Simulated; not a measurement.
# Br4S4, r2SCAN: a self-consistent calculation at fixed positions

Program: an electronic-structure code (development build), plane waves with its own PAW datasets. The cell is a known structure type with other elements put in, at an estimated volume, with no exact symmetry. It was generated, and needn't be a real material.

## Input

Lengths are in Å, energies in eV and positions fractional. Keys for the starting density, mixing and convergence are left out.

```yaml
crystal:
  lattice:
    - [-13.56784989, 0.09755244, -0.06748981]
    - [0.03766432, -3.3231545, 2.57167145]
    - [-0.01142321, 3.37442678, 2.63802801]
  atoms:
    - { symbol: Br, position: [0.857999, 0.99228, 0.026276] }
    - { symbol: Br, position: [0.164538, 0.030779, 0.948784] }
    - { symbol: Br, position: [0.654047, 0.510196, 0.581194] }
    - { symbol: Br, position: [0.331545, 0.591378, 0.463003] }
    - { symbol: S, position: [0.95086, 0.170923, 0.436939] }
    - { symbol: S, position: [0.05418, 0.406712, 0.154253] }
    - { symbol: S, position: [0.532436, 0.644487, 0.893205] }
    - { symbol: S, position: [0.445643, 0.933478, 0.727767] }
kpoints:
  mp_grid: { grid: [2, 5, 4], shift: [0.5, 0.0, 0.0] }
magnetization:
  spin_polarized: false
scf:
  occupations: { method: gaussian, width: 0.0304 }
  lower_state_search: "off"
hamiltonian:
  pseudopotentials: { kind: paw }
  xc: r2scan
basis:
  ecutwfc: 500
```

## Result

- Free energy: -14793.9195 eV per cell, -1849.2399 eV per atom (its zero depends on the PAW datasets)
- Energy extrapolated to zero smearing: -14793.9195 eV per cell
- Valence electrons: 52
- k-points at the start of the run: 20
- Spin: not polarised

Electrons near each atom are the smooth valence density's integral over a sphere (radii in Å: Br 1.40, S 1.32). The spheres may overlap, only waves up to 11 Å⁻¹ are summed, and the values aren't ionic charges.

| Atom | Electrons |
|---|---|
| Br 1 | 6.17 |
| Br 2 | 6.08 |
| Br 3 | 6.19 |
| Br 4 | 6.10 |
| S 5 | 5.29 |
| S 6 | 5.23 |
| S 7 | 5.61 |
| S 8 | 5.50 |

Long-wave Fourier components of the smooth valence density, as its integral over the cell times exp(-iG·r), in electrons:

| h k l | d, Å | Re | Im |
|---|---|---|---|
| 1 0 0 | 13.566 | 0.41 | -1.81 |
| 2 0 0 | 6.783 | 7.35 | 1.01 |
| 3 0 0 | 4.522 | -0.46 | 1.81 |
| 0 0 1 | 4.152 | 1.48 | 3.21 |
| 0 1 0 | 4.072 | 0.40 | 1.14 |
| 1 0 1 | 3.971 | 4.34 | -10.5 |
| 1 0 -1 | 3.969 | 5.71 | 9.49 |
| 1 -1 0 | 3.919 | 5.29 | 9.70 |
| 1 1 0 | 3.882 | 7.43 | -11.0 |
| 2 0 1 | 3.542 | 3.22 | -2.80 |
| 2 0 -1 | 3.539 | -0.32 | -4.07 |
| 2 -1 0 | 3.518 | 1.48 | 7.16 |
| 2 1 0 | 3.466 | -1.37 | 4.87 |
| 4 0 0 | 3.392 | -4.87 | 1.40 |

This state isn't known to be the ground state.
